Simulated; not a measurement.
# Mo2Cl6, a composed functional: a self-consistent calculation at fixed positions

Program: an electronic-structure code (development build), plane waves with its own PAW datasets. The cell is strained, with displaced atoms. It was generated, and needn't be a real material.

## Input

Lengths are in Å, energies in eV and positions fractional. Keys for the starting density, mixing and convergence are left out.

```yaml
crystal:
  lattice:
    - [3.146615, 4.843314, -0.040129]
    - [3.090401, -4.808173, 0.036694]
    - [4.232774, 0.071038, -6.003073]
  atoms:
    - { symbol: Mo, position: [0.141626, 0.843056, 0.006146] }
    - { symbol: Mo, position: [0.859269, 0.143526, 0.993585] }
    - { symbol: Cl, position: [0.669334, 0.367415, 0.761268] }
    - { symbol: Cl, position: [0.665097, 0.293854, 0.214856] }
    - { symbol: Cl, position: [0.321425, 0.675629, 0.221479] }
    - { symbol: Cl, position: [0.33269, 0.686372, 0.786788] }
    - { symbol: Cl, position: [0.027948, 0.022919, 0.728795] }
    - { symbol: Cl, position: [0.980005, 0.983021, 0.287063] }
kpoints:
  mp_grid: { grid: [4, 4, 3], shift: [0.0, 0.0, 0.5] }
magnetization:
  spin_polarized: false
scf:
  occupations: { method: fermi_dirac }
  lower_state_search: "off"
hamiltonian:
  pseudopotentials: { kind: paw }
  xc: { exchange: rpbe, correlation: lda }
basis:
  ecutwfc: 420
```

## Result

- Free energy: -16632.9718 eV per cell, -2079.1215 eV per atom (its zero depends on the PAW datasets)
- Energy extrapolated to zero smearing: -16632.8855 eV per cell
- Valence electrons: 70
- k-points at the start of the run: 26
- Spin: not polarised

Electrons near each atom are the smooth valence density's integral over a sphere (radii in Å: Mo 1.40, Cl 1.28). The spheres may overlap, only waves up to 11 Å⁻¹ are summed, and the values aren't ionic charges.

| Atom | Electrons |
|---|---|
| Mo 1 | 12.63 |
| Mo 2 | 12.60 |
| Cl 3 | 6.23 |
| Cl 4 | 6.37 |
| Cl 5 | 6.32 |
| Cl 6 | 6.36 |
| Cl 7 | 6.36 |
| Cl 8 | 6.27 |

Long-wave Fourier components of the smooth valence density, as the integral over the cell of the density times exp(-iG·r), in electrons:

| h k l | d, Å | Re | Im |
|---|---|---|---|
| 0 0 1 | 6.000 | 25.3 | 0.19 |
| 1 0 1 | 5.080 | 10.6 | -0.90 |
| 0 1 1 | 5.008 | 10.2 | -0.70 |
| 1 -1 0 | 4.825 | -6.66 | -0.30 |
| 1 0 0 | 4.506 | 13.3 | -0.43 |
| 0 1 0 | 4.505 | 13.1 | 0.88 |
| 1 -1 1 | 3.789 | -7.47 | 2.36 |
| 1 -1 -1 | 3.731 | -8.72 | -1.04 |
| 1 0 2 | 3.454 | 10.6 | 1.25 |
| 0 1 2 | 3.410 | 8.36 | 1.25 |
| 1 1 1 | 3.066 | 21.2 | 0.68 |
| 0 0 2 | 3.000 | -4.24 | 0.00 |
| 0 1 -1 | 2.959 | 6.17 | 1.87 |
| 1 1 2 | 2.958 | -3.56 | 1.26 |

This state isn't known to be the ground state.
